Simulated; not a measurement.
# Co2TaGaAlCu2Mn, r2SCAN: a self-consistent calculation at fixed positions

Program: an electronic-structure code (development build), plane waves with its own PAW datasets. The cell is a stack of two films. It was generated, and needn't be a real material.

## Input

Lengths are in Å, energies in eV and positions fractional. Keys for the starting density, mixing and convergence are left out.

```yaml
crystal:
  lattice:
    - [4.105874, -0.035356, 0.016133]
    - [2.083557, -3.867353, 0.086627]
    - [0.030722, -0.172742, 8.043574]
  atoms:
    - { symbol: Co, position: [0.778275, 0.738923, 0.059516] }
    - { symbol: Co, position: [0.442665, 0.416381, 0.261072] }
    - { symbol: Ta, position: [0.112077, 0.069096, 0.162125] }
    - { symbol: Ga, position: [0.781294, 0.740539, 0.376024] }
    - { symbol: Al, position: [0.988905, 0.406895, 0.879178] }
    - { symbol: Cu, position: [0.996805, 0.397071, 0.555213] }
    - { symbol: Cu, position: [0.316137, 0.748721, 0.764494] }
    - { symbol: Mn, position: [0.675138, 0.068221, 0.66057] }
kpoints:
  mp_grid: { grid: [5, 5, 3], shift: [0.0, 0.5, 0.5] }
magnetization:
  spin_polarized: false
scf:
  occupations: { method: fermi_dirac, width: 0.0605 }
  lower_state_search: "off"
hamiltonian:
  pseudopotentials: { kind: paw }
  xc: r2scan
basis:
  ecutwfc: 500
```

## Result

- Free energy: -41697.3979 eV per cell, -5212.1747 eV per atom (its zero depends on the PAW datasets)
- Energy extrapolated to zero smearing: -41697.3458 eV per cell
- Valence electrons: 116
- k-points at the start of the run: 38
- Spin: not polarised

Electrons near each atom are the smooth valence density's integral over a sphere (radii in Å: Co 1.39, Ta 1.40, Ga 1.40, Al 1.40, Cu 1.40, Mn 1.40). The spheres may overlap, only waves up to 11 Å⁻¹ are summed, and the values aren't ionic charges.

| Atom | Electrons |
|---|---|
| Co 1 | 16.97 |
| Co 2 | 16.68 |
| Ta 3 | 11.20 |
| Ga 4 | 12.75 |
| Al 5 | 2.68 |
| Cu 6 | 18.97 |
| Cu 7 | 18.51 |
| Mn 8 | 14.23 |

Long-wave Fourier components of the smooth valence density, as its integral over the cell times exp(-iG·r), in electrons:

| h k l | d, Å | Re | Im |
|---|---|---|---|
| 0 0 1 | 8.038 | -9.85 | -2.66 |
| 0 0 2 | 4.019 | -15.9 | -22.2 |
| 0 1 0 | 3.847 | -9.37 | 14.6 |
| 1 1 0 | 3.647 | -10.7 | 1.28 |
| 1 0 0 | 3.598 | 2.60 | 9.62 |
| 0 1 1 | 3.528 | 3.87 | 27.2 |
| 0 1 -1 | 3.415 | 15.1 | 6.14 |
| 1 1 1 | 3.354 | 14.1 | 7.90 |
| 1 0 -1 | 3.300 | -15.2 | -4.21 |
| 1 1 -1 | 3.289 | 1.47 | -11.2 |
| 1 0 1 | 3.268 | 1.05 | -2.47 |
| 0 1 2 | 2.839 | -18.8 | -9.99 |
| 1 1 2 | 2.737 | -40.2 | -3.42 |
| 0 1 -2 | 2.723 | 8.04 | 4.72 |

This state isn't known to be the ground state.
